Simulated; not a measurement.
# In2Sb4S8Br2, a composed functional: a self-consistent calculation at fixed positions

Program: an electronic-structure code (development build), plane waves with its own PAW datasets. The cell is a known structure type with other elements put in, at an estimated volume, with no exact symmetry. It was generated, and needn't be a real material.

## Input

Lengths are in Å, energies in eV and positions fractional. Keys for the starting density, mixing and convergence are left out.

```yaml
crystal:
  lattice:
    - [0.02091346, 3.88543885, 0.02979086]
    - [10.12300109, -1.88815879, -0.06197903]
    - [-4.37417221, 1.84039068, -10.25566872]
  atoms:
    - { symbol: In, position: [0.340967, 0.102209, 0.433429] }
    - { symbol: In, position: [0.674988, 0.898061, 0.566727] }
    - { symbol: Sb, position: [0.038694, 0.310481, 0.213687] }
    - { symbol: Sb, position: [0.977907, 0.698669, 0.7835] }
    - { symbol: Sb, position: [0.700138, 0.324775, 0.907166] }
    - { symbol: Sb, position: [0.28587, 0.683016, 0.088956] }
    - { symbol: S, position: [0.207739, 0.08371, 0.653801] }
    - { symbol: S, position: [0.784359, 0.921819, 0.344003] }
    - { symbol: S, position: [0.299086, 0.503884, 0.874975] }
    - { symbol: S, position: [0.679051, 0.486034, 0.127321] }
    - { symbol: S, position: [0.104896, 0.173475, 0.975292] }
    - { symbol: S, position: [0.912807, 0.820766, 0.019072] }
    - { symbol: S, position: [0.456259, 0.132382, 0.210793] }
    - { symbol: S, position: [0.528587, 0.862532, 0.781426] }
    - { symbol: Br, position: [0.909567, 0.330195, 0.526592] }
    - { symbol: Br, position: [0.114403, 0.669294, 0.466551] }
kpoints:
  mp_grid: { grid: [5, 2, 2], shift: [0.5, 0.0, 0.0] }
magnetization:
  spin_polarized: false
scf:
  occupations: { method: fermi_dirac }
  lower_state_search: "off"
hamiltonian:
  pseudopotentials: { kind: paw }
  xc: { exchange: r2scan, correlation: pbesol }
basis:
  ecutwfc: 500
```

## Result

- Free energy: -50150.7290 eV per cell, -3134.4206 eV per atom (its zero depends on the PAW datasets)
- Energy extrapolated to zero smearing: -50150.7290 eV per cell
- Valence electrons: 148
- k-points at the start of the run: 12
- Spin: not polarised

Electrons near each atom are the smooth valence density's integral over a sphere (radii in Å: In 1.40, Sb 1.40, S 1.32, Br 1.40). The spheres may overlap, only waves up to 11 Å⁻¹ are summed, and the values aren't ionic charges.

| Atom | Electrons |
|---|---|
| In 1 | 11.33 |
| In 2 | 11.31 |
| Sb 3 | 12.86 |
| Sb 4 | 12.94 |
| Sb 5 | 12.93 |
| Sb 6 | 12.92 |
| S 7 | 5.36 |
| S 8 | 5.36 |
| S 9 | 5.42 |
| S 10 | 5.40 |
| S 11 | 5.30 |
| S 12 | 5.35 |
| S 13 | 5.28 |
| S 14 | 5.36 |
| Br 15 | 6.10 |
| Br 16 | 6.10 |

Long-wave Fourier components of the smooth valence density, as its integral over the cell times exp(-iG·r), in electrons:

| h k l | d, Å | Re | Im |
|---|---|---|---|
| 0 0 1 | 10.290 | 9.79 | 0.20 |
| 0 1 0 | 9.338 | 2.45 | 0.15 |
| 0 1 -1 | 8.828 | -11.9 | -0.22 |
| 0 1 1 | 5.873 | -43.8 | 0.37 |
| 0 1 -2 | 5.498 | -5.37 | 0.46 |
| 0 0 2 | 5.145 | 8.94 | 0.13 |
| 0 2 -1 | 5.054 | -13.1 | 1.95 |
| 0 2 0 | 4.669 | -24.5 | 1.77 |
| 0 2 -2 | 4.414 | 3.54 | -1.47 |
| 0 1 2 | 3.910 | 15.1 | -0.45 |
| 1 0 0 | 3.808 | 10.4 | -2.14 |
| 1 -1 1 | 3.781 | 8.13 | -1.40 |
| 0 2 1 | 3.740 | -20.4 | -0.04 |
| 0 1 -3 | 3.721 | -18.5 | 2.11 |

This state isn't known to be the ground state.
